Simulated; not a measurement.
# Cr4F12, PBE +U: a self-consistent calculation at fixed positions

Program: an electronic-structure code (development build), plane waves with its own PAW datasets. The cell matches entry 2102657 of the Crystallography Open Database, at 1.047 times its volume per atom.

## Input

Lengths are in Å, energies in eV and positions fractional. Keys for the starting density, mixing and convergence are left out.

```yaml
crystal:
  lattice:
    - [4.7358176, 2.73422159, 8.93027415]
    - [-2.3679088, 1.36711079, 4.46513708]
    - [0.0, -2.73422159, 4.46513708]
  atoms:
    - { symbol: Cr, position: [0.0, 0.0, 0.0] }
    - { symbol: Cr, position: [0.5, 0.0, 0.0] }
    - { symbol: Cr, position: [0.25, 0.5, 0.5] }
    - { symbol: Cr, position: [0.75, 0.5, 0.5] }
    - { symbol: F, position: [0.454, 0.592, 0.25] }
    - { symbol: F, position: [0.954, 0.592, 0.25] }
    - { symbol: F, position: [0.125, 0.908, 0.592] }
    - { symbol: F, position: [0.625, 0.908, 0.592] }
    - { symbol: F, position: [0.296, 0.25, 0.908] }
    - { symbol: F, position: [0.796, 0.25, 0.908] }
    - { symbol: F, position: [0.046, 0.408, 0.75] }
    - { symbol: F, position: [0.546, 0.408, 0.75] }
    - { symbol: F, position: [0.375, 0.092, 0.408] }
    - { symbol: F, position: [0.875, 0.092, 0.408] }
    - { symbol: F, position: [0.204, 0.75, 0.092] }
    - { symbol: F, position: [0.704, 0.75, 0.092] }
kpoints:
  mp_grid: { grid: [3, 5, 5], shift: [0.0, 0.5, 0.5] }
magnetization:
  spin_polarized: true
scf:
  occupations: { method: fermi_dirac }
hamiltonian:
  pseudopotentials: { kind: paw }
  xc: pbe
  hubbard:
    projectors: all-electron-ortho-atomic
    sites: [{ species: Cr, l: d, u_eff: 5.38 }]
basis:
  ecutwfc: 420
```

## Result

- Free energy: -23209.3051 eV per cell, -1450.5816 eV per atom (its zero depends on the PAW datasets)
- Energy extrapolated to zero smearing: -23209.3051 eV per cell
- Valence electrons: 140
- k-points at the start of the run: 24
- Spin: collinear
- Total spin moment of the cell: about 12.0 μB

Electrons near each atom are the smooth valence density's integral over a sphere (radii in Å: Cr 1.40, F 0.96). The spheres may overlap, only waves up to 11 Å⁻¹ are summed, and the values aren't ionic charges. The spin moments are the program's own, from other spheres that don't overlap.

| Atom | Electrons | Spin moment, μB |
|---|---|---|
| Cr 1 | 14.11 | 2.44 |
| Cr 2 | 14.11 | 2.44 |
| Cr 3 | 14.11 | 2.44 |
| Cr 4 | 14.11 | 2.44 |
| F 5 | 6.78 | 0.00 |
| F 6 | 6.78 | 0.00 |
| F 7 | 6.78 | 0.00 |
| F 8 | 6.78 | 0.00 |
| F 9 | 6.78 | 0.00 |
| F 10 | 6.78 | 0.00 |
| F 11 | 6.78 | 0.00 |
| F 12 | 6.78 | 0.00 |
| F 13 | 6.78 | 0.00 |
| F 14 | 6.78 | 0.00 |
| F 15 | 6.78 | 0.00 |
| F 16 | 6.78 | 0.00 |

Long-wave Fourier components of the smooth valence density, as its integral over the cell times exp(-iG·r), in electrons:

| h k l | d, Å | Re | Im |
|---|---|---|---|
| 0 1 1 | 3.498 | 41.8 | 0.00 |
| 2 0 1 | 3.498 | 41.8 | 0.00 |
| 2 1 0 | 3.498 | 41.8 | 0.00 |
| 4 1 1 | 2.594 | 31.2 | 0.00 |
| 2 1 2 | 2.594 | 31.2 | 0.00 |
| 2 2 1 | 2.594 | 31.2 | 0.00 |
| 2 0 -1 | 2.368 | 3.00 | 0.00 |
| 2 -1 0 | 2.368 | 3.00 | 0.00 |
| 0 1 -1 | 2.368 | 3.00 | 0.00 |
| 4 2 2 | 2.233 | -24.0 | 0.00 |
| 0 1 2 | 2.092 | 43.4 | 0.00 |
| 0 2 1 | 2.092 | -43.4 | 0.00 |
| 4 0 1 | 2.092 | 43.4 | 0.00 |
| 4 1 0 | 2.092 | -43.4 | 0.00 |

This state isn't known to be the ground state.
